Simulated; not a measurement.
# Au6Sn6K2, r2SCAN: a self-consistent calculation at fixed positions

Program: an electronic-structure code (development build), plane waves with its own PAW datasets. The cell is strained, with displaced atoms. It was generated, and needn't be a real material.

## Input

Lengths are in Å, energies in eV and positions fractional. Keys for the starting density, mixing and convergence are left out.

```yaml
crystal:
  lattice:
    - [4.57028, 0.093558, 0.073401]
    - [0.153716, 7.571351, 0.013832]
    - [0.145979, 0.016743, 9.264279]
  atoms:
    - { symbol: Au, position: [0.23906, 0.220271, 0.056996] }
    - { symbol: Au, position: [0.722998, 0.742907, 0.936373] }
    - { symbol: Au, position: [0.294099, 0.527989, 0.580257] }
    - { symbol: Au, position: [0.260818, 0.979583, 0.561103] }
    - { symbol: Au, position: [0.757191, 0.478527, 0.414684] }
    - { symbol: Au, position: [0.746628, 0.029906, 0.422123] }
    - { symbol: Sn, position: [0.258088, 0.271223, 0.394211] }
    - { symbol: Sn, position: [0.780296, 0.740929, 0.618271] }
    - { symbol: Sn, position: [0.237084, 0.537242, 0.878594] }
    - { symbol: Sn, position: [0.285673, 0.961341, 0.889082] }
    - { symbol: Sn, position: [0.747251, 0.44582, 0.114572] }
    - { symbol: Sn, position: [0.753566, 0.055207, 0.091595] }
    - { symbol: K, position: [0.22144, 0.764439, 0.275934] }
    - { symbol: K, position: [0.763892, 0.257363, 0.735644] }
kpoints:
  mp_grid: { grid: [4, 3, 2], shift: [0.5, 0.5, 0.0] }
magnetization:
  spin_polarized: false
scf:
  occupations: { method: methfessel_paxton, width: 0.2617 }
  lower_state_search: "off"
hamiltonian:
  pseudopotentials: { kind: paw }
  xc: r2scan
basis:
  ecutwfc: 500
```

## Result

- Free energy: -118299.5532 eV per cell, -8449.9681 eV per atom (its zero depends on the PAW datasets)
- Energy extrapolated to zero smearing: -118299.5510 eV per cell
- Valence electrons: 216
- k-points at the start of the run: 12
- Spin: not polarised

Electrons near each atom are the smooth valence density's integral over a sphere (radii in Å: Au 1.40, Sn 1.40, K 1.40). The spheres may overlap, only waves up to 11 Å⁻¹ are summed, and the values aren't ionic charges.

| Atom | Electrons |
|---|---|
| Au 1 | 18.14 |
| Au 2 | 18.03 |
| Au 3 | 18.06 |
| Au 4 | 17.99 |
| Au 5 | 18.03 |
| Au 6 | 17.97 |
| Sn 7 | 12.33 |
| Sn 8 | 12.25 |
| Sn 9 | 12.27 |
| Sn 10 | 12.40 |
| Sn 11 | 12.27 |
| Sn 12 | 12.41 |
| K 13 | 7.89 |
| K 14 | 7.90 |

Long-wave Fourier components of the smooth valence density, as its integral over the cell times exp(-iG·r), in electrons:

| h k l | d, Å | Re | Im |
|---|---|---|---|
| 0 0 1 | 9.261 | -12.2 | 1.02 |
| 0 1 0 | 7.567 | 0.37 | -2.49 |
| 0 1 1 | 5.867 | -21.9 | -4.17 |
| 0 1 -1 | 5.852 | 30.1 | 0.14 |
| 0 0 2 | 4.630 | 56.0 | 5.03 |
| 1 0 0 | 4.566 | -4.57 | 0.62 |
| 1 0 1 | 4.148 | 16.6 | -1.31 |
| 1 0 -1 | 4.045 | -15.5 | 5.90 |
| 1 1 0 | 3.982 | -15.6 | -5.50 |
| 0 1 2 | 3.954 | 1.69 | -3.78 |
| 0 1 -2 | 3.945 | 15.3 | -2.10 |
| 1 -1 0 | 3.841 | 14.8 | -2.16 |
| 0 2 0 | 3.783 | 27.5 | -5.81 |
| 1 1 1 | 3.697 | -15.9 | -8.90 |

This state isn't known to be the ground state.
